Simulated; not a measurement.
# AgO2Co, LDA with spin-orbit coupling: a self-consistent calculation at fixed positions

Program: an electronic-structure code (development build), plane waves with its own PAW datasets. The cell is a known structure type with other elements put in, then strained and with its atoms displaced. It was generated, and needn't be a real material.

## Input

Lengths are in Å, energies in eV and positions fractional. Keys for the starting density, mixing and convergence are left out.

```yaml
crystal:
  lattice:
    - [3.037469, -0.016328, -0.002225]
    - [-1.532875, 2.668, 0.02546]
    - [-1.527985, 0.952096, 6.154666]
  atoms:
    - { symbol: Ag, position: [0.959793, 0.019838, 0.979997] }
    - { symbol: O, position: [0.110843, 0.871758, 0.333395] }
    - { symbol: O, position: [0.863364, 0.085474, 0.676109] }
    - { symbol: Co, position: [0.484234, 0.475714, 0.51456], spin: 3, spin_axis: [-0.23828, 0.14847, 0.95978] }
kpoints:
  mp_grid: { grid: [7, 7, 3], shift: [0.0, 0.5, 0.5] }
magnetization:
  noncollinear: true
  spin_orbit: true
scf:
  occupations: { method: fermi_dirac }
hamiltonian:
  pseudopotentials: { kind: paw_fr }
  xc: lda
basis:
  ecutwfc: 420
```

## Result

- Free energy: -13630.7470 eV per cell, -3407.6868 eV per atom (its zero depends on the PAW datasets)
- Energy extrapolated to zero smearing: -13630.7221 eV per cell
- Valence electrons: 48
- k-points at the start of the run: 147
- Spin: spinor wavefunctions, with every site's spin moment under 0.01 μB

Electrons near each atom are the smooth valence density's integral over a sphere (radii in Å: Ag 1.40, O 0.95, Co 1.39). The spheres may overlap, only waves up to 11 Å⁻¹ are summed, and the values aren't ionic charges.

| Atom | Electrons |
|---|---|
| Ag 1 | 18.30 |
| O 2 | 5.51 |
| O 3 | 5.66 |
| Co 4 | 16.88 |

Long-wave Fourier components of the smooth valence density, as the integral over the cell of the density times exp(-iG·r), in electrons:

| h k l | d, Å | Re | Im |
|---|---|---|---|
| 0 0 1 | 6.145 | -3.94 | 3.68 |
| 0 0 2 | 3.072 | 19.9 | 1.21 |
| 1 -1 -1 | 2.627 | 5.78 | 2.19 |
| 0 1 0 | 2.625 | 5.85 | -2.34 |
| 1 0 0 | 2.602 | 4.91 | 2.12 |
| 0 1 1 | 2.568 | 23.8 | 0.87 |
| 1 -1 0 | 2.540 | 22.4 | 3.37 |
| 1 0 -1 | 2.520 | 24.0 | 3.73 |
| 1 -1 -2 | 2.308 | 14.2 | 2.57 |
| 1 0 1 | 2.289 | 13.1 | 3.39 |
| 0 1 -1 | 2.285 | 13.5 | -0.92 |
| 0 1 2 | 2.176 | -7.17 | 1.04 |
| 1 -1 1 | 2.141 | -7.94 | 6.36 |
| 1 0 -2 | 2.131 | -6.74 | -3.67 |

This state isn't known to be the ground state.
